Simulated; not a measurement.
# Rb2B2H8, PBE: a self-consistent calculation at fixed positions

Program: an electronic-structure code (development build), plane waves with its own PAW datasets. The cell matches entry 4315655 of the Crystallography Open Database, at 0.974 times its volume per atom.

## Input

Lengths are in Å, energies in eV and positions fractional. Keys for the starting density, mixing and convergence are left out.

```yaml
crystal:
  lattice:
    - [0.0, 4.962647, 0.0]
    - [4.962647, 0.0, 0.0]
    - [2.481324, 2.481324, -3.874438]
  atoms:
    - { symbol: Rb, position: [0.2329, 0.2329, 0.5342] }
    - { symbol: Rb, position: [0.7671, 0.7671, 0.4658] }
    - { symbol: B, position: [0.5, 0.0, 0.0] }
    - { symbol: B, position: [0.0, 0.5, 0.0] }
    - { symbol: H, position: [0.4551, 0.2043, 0.8406] }
    - { symbol: H, position: [0.7957, 0.2957, 0.1594] }
    - { symbol: H, position: [0.7043, 0.9551, 0.8406] }
    - { symbol: H, position: [0.0449, 0.5449, 0.1594] }
    - { symbol: H, position: [0.5449, 0.0449, 0.1594] }
    - { symbol: H, position: [0.2043, 0.4551, 0.8406] }
    - { symbol: H, position: [0.2957, 0.7957, 0.1594] }
    - { symbol: H, position: [0.9551, 0.7043, 0.8406] }
kpoints:
  mp_grid: { grid: [4, 4, 5], shift: [0.5, 0.5, 0.0] }
magnetization:
  spin_polarized: false
scf:
  occupations: { method: fermi_dirac }
  lower_state_search: "off"
hamiltonian:
  pseudopotentials: { kind: paw }
  xc: pbe
basis:
  ecutwfc: 420
```

## Result

- Free energy: -6972.4303 eV per cell, -581.0359 eV per atom (its zero depends on the PAW datasets)
- Energy extrapolated to zero smearing: -6972.4303 eV per cell
- Valence electrons: 32
- k-points at the start of the run: 26
- Spin: not polarised

Electrons near each atom are the smooth valence density's integral over a sphere (radii in Å: Rb 1.40, B 1.15, H 0.66). The spheres may overlap, only waves up to 11 Å⁻¹ are summed, and the values aren't ionic charges.

| Atom | Electrons |
|---|---|
| Rb 1 | 7.59 |
| Rb 2 | 7.59 |
| B 3 | 4.39 |
| B 4 | 4.39 |
| H 5 | 0.93 |
| H 6 | 0.93 |
| H 7 | 0.93 |
| H 8 | 0.93 |
| H 9 | 0.93 |
| H 10 | 0.93 |
| H 11 | 0.93 |
| H 12 | 0.93 |

Long-wave Fourier components of the smooth valence density, as its integral over the cell times exp(-iG·r), in electrons:

| h k l | d, Å | Re | Im |
|---|---|---|---|
| 1 0 1 | 4.179 | 1.24 | 0.00 |
| 0 1 0 | 4.179 | 1.24 | 0.00 |
| 0 1 1 | 4.179 | 1.24 | 0.00 |
| 1 0 0 | 4.179 | 1.24 | 0.00 |
| 0 0 1 | 3.874 | -2.93 | 0.00 |
| 1 1 1 | 3.509 | 2.96 | 0.00 |
| 1 -1 0 | 3.509 | 2.96 | 0.00 |
| 1 1 0 | 2.601 | -10.5 | 2.22 |
| 1 1 2 | 2.601 | -10.5 | -2.22 |
| 1 -1 1 | 2.601 | -10.5 | 2.22 |
| 1 -1 -1 | 2.601 | -10.5 | -2.22 |
| 0 2 1 | 2.481 | 8.61 | 0.00 |
| 2 0 1 | 2.481 | 8.61 | 0.00 |
| 0 1 2 | 2.291 | -1.67 | 0.00 |

This state isn't known to be the ground state.
